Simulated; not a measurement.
# Ga2MnCo, r2SCAN: a self-consistent calculation at fixed positions

Program: an electronic-structure code (development build), plane waves with its own PAW datasets. The cell is disordered. It was generated, and needn't be a real material.

## Input

Lengths are in Å, energies in eV and positions fractional. Keys for the starting density, mixing and convergence are left out.

```yaml
crystal:
  lattice:
    - [4.091463, 0.008577, 0.05815]
    - [-0.120644, 3.887419, 0.556042]
    - [-0.308149, 0.037198, 3.214823]
  atoms:
    - { symbol: Ga, position: [0.518799, 0.018127, 0.016989] }
    - { symbol: Ga, position: [0.039941, 0.052249, 0.338734] }
    - { symbol: Mn, position: [0.347468, 0.534078, 0.556016] }
    - { symbol: Co, position: [0.873745, 0.57836, 0.954349] }
kpoints:
  mp_grid: { grid: [5, 5, 6], shift: [0.5, 0.0, 0.0] }
magnetization:
  spin_polarized: false
scf:
  occupations: { method: fermi_dirac, width: 0.0203 }
  lower_state_search: "off"
hamiltonian:
  pseudopotentials: { kind: paw }
  xc: r2scan
basis:
  ecutwfc: 500
```

## Result

- Free energy: -16613.5418 eV per cell, -4153.3854 eV per atom (its zero depends on the PAW datasets)
- Energy extrapolated to zero smearing: -16613.5358 eV per cell
- Valence electrons: 58
- k-points at the start of the run: 76
- Spin: not polarised

Electrons near each atom are the smooth valence density's integral over a sphere (radii in Å: Ga 1.40, Mn 1.40, Co 1.39). The spheres may overlap, only waves up to 11 Å⁻¹ are summed, and the values aren't ionic charges.

| Atom | Electrons |
|---|---|
| Ga 1 | 12.62 |
| Ga 2 | 12.68 |
| Mn 3 | 14.84 |
| Co 4 | 16.98 |

Long-wave Fourier components of the smooth valence density, as its integral over the cell times exp(-iG·r), in electrons:

| h k l | d, Å | Re | Im |
|---|---|---|---|
| 1 0 0 | 4.078 | 2.82 | -1.12 |
| 0 1 0 | 3.881 | -4.18 | 4.73 |
| 0 0 1 | 3.181 | 6.71 | -1.58 |
| 1 -1 0 | 2.832 | 0.39 | -1.79 |
| 1 1 0 | 2.792 | -5.54 | 0.35 |
| 0 1 1 | 2.669 | -1.71 | -10.0 |
| 1 0 -1 | 2.609 | 1.72 | 23.0 |
| 1 0 1 | 2.418 | -1.01 | 11.1 |
| 1 -1 -1 | 2.315 | -18.5 | -12.2 |
| 0 1 -1 | 2.293 | 6.73 | 16.1 |
| 1 1 1 | 2.160 | -29.5 | -9.34 |
| 1 1 -1 | 2.041 | -20.0 | 1.03 |
| 2 0 0 | 2.039 | 10.2 | 11.8 |
| 1 -1 1 | 1.959 | -14.8 | -19.9 |

This state isn't known to be the ground state.
